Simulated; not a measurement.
# SH2, HSE06: a self-consistent calculation at fixed positions

Program: an electronic-structure code (development build), plane waves with its own PAW datasets. The system is an isolated atom, molecule or cluster in a periodic box.

## Input

Lengths are in Å, energies in eV and positions fractional. Keys for the starting density, mixing and convergence are left out.

```yaml
crystal:
  lattice:
    - [10.532139, 0.0, 0.0]
    - [0.0, 10.027237, 0.0]
    - [0.0, 0.0, 10.187442]
  atoms:
    - { symbol: S, position: [0.47797115, 0.553361406, 0.500985809] }
    - { symbol: H, position: [0.574772869, 0.481536805, 0.560385129] }
    - { symbol: H, position: [0.425227131, 0.446638594, 0.439614871] }
kpoints:
  mp_grid: { grid: [1, 1, 1], shift: [0, 0, 0] }
magnetization:
  spin_polarized: false
scf:
  occupations: { method: fermi_dirac }
hamiltonian:
  pseudopotentials: { kind: paw }
  xc: hse06
basis:
  ecutwfc: 420
```

## Result

- Free energy: -934.6848 eV per cell, -311.5616 eV per atom (its zero depends on the PAW datasets)
- Valence electrons: 8
- k-points at the start of the run: 1
- Spin: not polarised

Electrons near each atom are the smooth valence density's integral over a sphere (radii in Å: S 1.32, H 0.66). The spheres may overlap, only waves up to 11 Å⁻¹ are summed, and the values aren't ionic charges.

| Atom | Electrons |
|---|---|
| S 1 | 5.57 |
| H 2 | 0.71 |
| H 3 | 0.74 |

Long-wave Fourier components of the smooth valence density, as its integral over the cell times exp(-iG·r), in electrons:

| h k l | d, Å | Re | Im |
|---|---|---|---|
| 1 0 0 | 10.532 | -7.28 | -0.80 |
| 0 0 1 | 10.187 | -7.33 | 0.04 |
| 0 1 0 | 10.027 | -7.10 | 1.51 |
| 1 0 1 | 7.322 | 6.50 | 0.71 |
| 1 0 -1 | 7.322 | 6.85 | 0.76 |
| 1 1 0 | 7.262 | 6.61 | -0.73 |
| 1 -1 0 | 7.262 | 6.29 | 2.10 |
| 0 1 1 | 7.146 | 6.46 | -1.46 |
| 0 1 -1 | 7.146 | 6.56 | -1.35 |
| 1 1 1 | 5.913 | -5.86 | 0.80 |
| 1 1 -1 | 5.913 | -6.28 | 0.57 |
| 1 -1 1 | 5.913 | -5.64 | -1.98 |
| 1 -1 -1 | 5.913 | -5.90 | -1.91 |
| 2 0 0 | 5.266 | 5.45 | 1.28 |

This state isn't known to be the ground state.
